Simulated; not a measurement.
# Hf3Rh, HSE06: a self-consistent calculation at fixed positions

Program: an electronic-structure code (development build), plane waves with its own PAW datasets. The cell is a known structure type with other elements put in, at an estimated volume. It was generated, and needn't be a real material.

## Input

Lengths are in Å, energies in eV and positions fractional. Keys for the starting density, mixing and convergence are left out.

```yaml
crystal:
  lattice:
    - [4.445962, 0.0, 0.0]
    - [0.0, 4.445962, 0.0]
    - [0.0, 0.0, 4.445962]
  atoms:
    - { symbol: Hf, position: [0.0, 0.5, 0.5] }
    - { symbol: Hf, position: [0.5, 0.0, 0.5] }
    - { symbol: Hf, position: [0.5, 0.5, 0.0] }
    - { symbol: Rh, position: [0.0, 0.0, 0.0] }
kpoints:
  mp_grid: { grid: [3, 3, 3], shift: [0, 0, 0] }
magnetization:
  spin_polarized: false
scf:
  occupations: { method: fermi_dirac }
hamiltonian:
  pseudopotentials: { kind: paw }
  xc: hse06
basis:
  ecutwfc: 420
```

## Result

The hybrid ran on the mesh above. Its free energy and density were then corrected to a 4×4×4 mesh, by adding the change that a PBE run showed between the two meshes.

- Free energy: -53569.8950 eV per cell, -13392.4738 eV per atom (its zero depends on the PAW datasets)
- Valence electrons: 95
- k-points at the start of the run: 4
- Spin: not polarised

Electrons near each atom are the smooth valence density's integral over a sphere (radii in Å: Hf 1.40, Rh 1.40). The spheres may overlap, only waves up to 11 Å⁻¹ are summed, and the values aren't ionic charges.

| Atom | Electrons |
|---|---|
| Hf 1 | 23.84 |
| Hf 2 | 23.84 |
| Hf 3 | 23.84 |
| Rh 4 | 16.11 |

Long-wave Fourier components of the smooth valence density, as its integral over the cell times exp(-iG·r), in electrons:

| h k l | d, Å | Re | Im |
|---|---|---|---|
| 0 0 1 | 4.446 | -7.48 | 0.00 |
| 0 1 0 | 4.446 | -7.48 | 0.00 |
| 1 0 0 | 4.446 | -7.48 | 0.00 |
| 0 1 1 | 3.144 | -6.60 | 0.00 |
| 0 1 -1 | 3.144 | -6.60 | 0.00 |
| 1 0 1 | 3.144 | -6.60 | 0.00 |
| 1 0 -1 | 3.144 | -6.60 | 0.00 |
| 1 1 0 | 3.144 | -6.60 | 0.00 |
| 1 -1 0 | 3.144 | -6.60 | 0.00 |
| 1 1 1 | 2.567 | 55.5 | 0.00 |
| 1 1 -1 | 2.567 | 55.5 | 0.00 |
| 1 -1 1 | 2.567 | 55.5 | 0.00 |
| 1 -1 -1 | 2.567 | 55.5 | 0.00 |
| 0 0 2 | 2.223 | 48.3 | 0.00 |

This state isn't known to be the ground state.
